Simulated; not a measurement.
# N3Ca6, r2SCAN: a self-consistent calculation at fixed positions

Program: an electronic-structure code (development build), plane waves with its own PAW datasets. The cell is a slab in vacuum. It was generated, and needn't be a real material.

## Input

Lengths are in Å, energies in eV and positions fractional. Keys for the starting density, mixing and convergence are left out.

```yaml
crystal:
  lattice:
    - [3.456024, 0.0, 0.0]
    - [-1.695822, -2.96589, 0.0]
    - [0.0, 0.0, 33.20862147]
  atoms:
    - { symbol: "N", position: [0.055256, 0.931773, 0.25595763] }
    - { symbol: "N", position: [0.236427, 0.507213, 0.42827018] }
    - { symbol: "N", position: [0.402449, 0.043946, 0.60358867] }
    - { symbol: Ca, position: [0.972715, 0.948061, 0.40065841] }
    - { symbol: Ca, position: [0.062229, 0.381553, 0.57161272] }
    - { symbol: Ca, position: [0.275086, 0.983975, 0.74404237] }
    - { symbol: Ca, position: [0.339859, 0.547727, 0.29097251] }
    - { symbol: Ca, position: [0.540077, 0.13749, 0.46095617] }
    - { symbol: Ca, position: [0.770171, 0.692882, 0.64410248] }
kpoints:
  mp_grid: { grid: [6, 6, 1], shift: [0.5, 0.5, 0.0] }
magnetization:
  spin_polarized: false
scf:
  occupations: { method: fermi_dirac }
  lower_state_search: "off"
hamiltonian:
  pseudopotentials: { kind: paw }
  xc: r2scan
efield:
  axis: 3
  dipole_correction: true
basis:
  ecutwfc: 500
```

## Result

- Free energy: -12083.9875 eV per cell, -1342.6653 eV per atom (its zero depends on the PAW datasets)
- Energy extrapolated to zero smearing: -12083.8405 eV per cell
- Valence electrons: 75
- k-points at the start of the run: 18
- Spin: not polarised

Electrons near each atom are the smooth valence density's integral over a sphere (radii in Å: N 1.02, Ca 1.40). The spheres may overlap, only waves up to 11 Å⁻¹ are summed, and the values aren't ionic charges.

| Atom | Electrons |
|---|---|
| N 1 | 4.47 |
| N 2 | 5.11 |
| N 3 | 4.91 |
| Ca 4 | 9.22 |
| Ca 5 | 8.83 |
| Ca 6 | 8.42 |
| Ca 7 | 8.71 |
| Ca 8 | 8.89 |
| Ca 9 | 8.67 |

Long-wave Fourier components of the smooth valence density, as the integral over the cell of the density times exp(-iG·r), in electrons:

| h k l | d, Å | Re | Im |
|---|---|---|---|
| 0 0 1 | 33.209 | -44.3 | 0.10 |
| 0 0 2 | 16.604 | -3.30 | 0.17 |
| 0 0 3 | 11.069 | 11.2 | -0.13 |
| 0 0 4 | 8.302 | 0.72 | 3.55 |
| 0 0 5 | 6.642 | 9.85 | -13.0 |
| 0 0 6 | 5.535 | -28.1 | 18.5 |
| 0 0 7 | 4.744 | 19.6 | -9.24 |
| 0 0 8 | 4.151 | 2.39 | -6.32 |
| 0 0 9 | 3.690 | -5.07 | 8.46 |
| 0 0 10 | 3.321 | -6.19 | 4.94 |
| 0 0 11 | 3.019 | 6.01 | -15.0 |
| 1 0 0 | 3.000 | 2.76 | -11.3 |
| 1 0 1 | 2.988 | -4.90 | 0.59 |
| 1 0 -1 | 2.988 | 1.62 | 5.01 |

This state isn't known to be the ground state.
